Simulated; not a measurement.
# ScAu, PBE: a self-consistent calculation at fixed positions

Program: an electronic-structure code (development build), plane waves with its own PAW datasets. The cell matches entry 1510291 of the Crystallography Open Database, at 1.042 times its volume per atom.

## Input

Lengths are in Å, energies in eV and positions fractional. Keys for the starting density, mixing and convergence are left out.

```yaml
crystal:
  lattice:
    - [3.417054, 0.0, 0.0]
    - [0.0, 3.417054, 0.0]
    - [0.0, 0.0, 3.417054]
  atoms:
    - { symbol: Sc, position: [0.5, 0.5, 0.5] }
    - { symbol: Au, position: [0.0, 0.0, 0.0] }
kpoints:
  mp_grid: { grid: [5, 5, 5], shift: [0.0, 0.0, 0.0] }
magnetization:
  spin_polarized: false
scf:
  occupations: { method: fermi_dirac }
  lower_state_search: "off"
hamiltonian:
  pseudopotentials: { kind: paw }
  xc: pbe
basis:
  ecutwfc: 420
```

## Result

- Free energy: -15286.8091 eV per cell, -7643.4046 eV per atom (its zero depends on the PAW datasets)
- Energy extrapolated to zero smearing: -15286.7871 eV per cell
- Valence electrons: 30
- k-points at the start of the run: 10
- Spin: not polarised

Electrons near each atom are the smooth valence density's integral over a sphere (radii in Å: Sc 1.40, Au 1.40). The spheres may overlap, only waves up to 11 Å⁻¹ are summed, and the values aren't ionic charges.

| Atom | Electrons |
|---|---|
| Sc 1 | 9.46 |
| Au 2 | 17.91 |

Long-wave Fourier components of the smooth valence density, as its integral over the cell times exp(-iG·r), in electrons:

| h k l | d, Å | Re | Im |
|---|---|---|---|
| 0 0 1 | 3.417 | 6.06 | 0.00 |
| 0 1 0 | 3.417 | 6.06 | 0.00 |
| 1 0 0 | 3.417 | 6.06 | 0.00 |
| 0 1 1 | 2.416 | 14.4 | 0.00 |
| 0 1 -1 | 2.416 | 14.4 | 0.00 |
| 1 0 1 | 2.416 | 14.4 | 0.00 |
| 1 0 -1 | 2.416 | 14.4 | 0.00 |
| 1 1 0 | 2.416 | 14.4 | 0.00 |
| 1 -1 0 | 2.416 | 14.4 | 0.00 |
| 1 1 1 | 1.973 | 2.75 | 0.00 |
| 1 1 -1 | 1.973 | 2.75 | 0.00 |
| 1 -1 1 | 1.973 | 2.75 | 0.00 |
| 1 -1 -1 | 1.973 | 2.75 | 0.00 |
| 0 0 2 | 1.708 | 8.30 | 0.00 |

This state isn't known to be the ground state.
